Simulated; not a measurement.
# Ru4Yb4Ca4, r2SCAN: a self-consistent calculation at fixed positions

Program: an electronic-structure code (development build), plane waves with its own PAW datasets. The cell is a known structure type with other elements put in, at an estimated volume. It was generated, and needn't be a real material.

## Input

Lengths are in Å, energies in eV and positions fractional. Keys for the starting density, mixing and convergence are left out.

```yaml
crystal:
  lattice:
    - [7.680821, 0.0, 0.0]
    - [0.0, 4.537343, 0.0]
    - [0.0, 0.0, 8.993551]
  atoms:
    - { symbol: Ru, position: [0.2653, 0.25, 0.37258] }
    - { symbol: Ru, position: [0.2347, 0.75, 0.87258] }
    - { symbol: Ru, position: [0.7653, 0.25, 0.12742] }
    - { symbol: Ru, position: [0.7347, 0.75, 0.62742] }
    - { symbol: Yb, position: [0.03405, 0.25, 0.67447] }
    - { symbol: Yb, position: [0.46595, 0.75, 0.17447] }
    - { symbol: Yb, position: [0.53405, 0.25, 0.82553] }
    - { symbol: Yb, position: [0.96595, 0.75, 0.32553] }
    - { symbol: Ca, position: [0.1391, 0.25, 0.0618] }
    - { symbol: Ca, position: [0.3609, 0.75, 0.5618] }
    - { symbol: Ca, position: [0.6391, 0.25, 0.4382] }
    - { symbol: Ca, position: [0.8609, 0.75, 0.9382] }
kpoints:
  mp_grid: { grid: [3, 4, 2], shift: [0.0, 0.0, 0.5] }
magnetization:
  spin_polarized: false
scf:
  occupations: { method: methfessel_paxton, width: 0.2008 }
  lower_state_search: standard
hamiltonian:
  pseudopotentials: { kind: paw }
  xc: r2scan
basis:
  ecutwfc: 500
```

## Result

- Free energy: -86069.6461 eV per cell, -7172.4705 eV per atom (its zero depends on the PAW datasets)
- Energy extrapolated to zero smearing: -86069.7148 eV per cell
- Valence electrons: 200
- k-points at the start of the run: 6
- Spin: not polarised

Electrons near each atom are the smooth valence density's integral over a sphere (radii in Å: Ru 1.40, Yb 1.40, Ca 1.40). The spheres may overlap, only waves up to 11 Å⁻¹ are summed, and the values aren't ionic charges.

| Atom | Electrons |
|---|---|
| Ru 1 | 15.02 |
| Ru 2 | 15.02 |
| Ru 3 | 15.02 |
| Ru 4 | 15.02 |
| Yb 5 | 21.94 |
| Yb 6 | 21.94 |
| Yb 7 | 21.94 |
| Yb 8 | 21.94 |
| Ca 9 | 8.59 |
| Ca 10 | 8.59 |
| Ca 11 | 8.59 |
| Ca 12 | 8.59 |

Long-wave Fourier components of the smooth valence density, as its integral over the cell times exp(-iG·r), in electrons:

| h k l | d, Å | Re | Im |
|---|---|---|---|
| 1 0 1 | 5.841 | -14.5 | 0.00 |
| 1 0 -1 | 5.841 | -14.5 | 0.00 |
| 0 0 2 | 4.497 | -26.4 | 0.00 |
| 0 1 1 | 4.051 | 22.2 | 0.00 |
| 0 1 -1 | 4.051 | -22.2 | 0.00 |
| 1 0 2 | 3.881 | 19.7 | 0.00 |
| 1 0 -2 | 3.881 | -19.7 | 0.00 |
| 2 0 0 | 3.840 | 16.7 | 0.00 |
| 1 1 1 | 3.583 | 19.9 | 0.00 |
| 1 1 -1 | 3.583 | 19.9 | 0.00 |
| 1 -1 1 | 3.583 | -19.9 | 0.00 |
| 1 -1 -1 | 3.583 | -19.9 | 0.00 |
| 2 0 1 | 3.532 | 23.1 | 0.00 |
| 2 0 -1 | 3.532 | -23.1 | 0.00 |

This state isn't known to be the ground state.
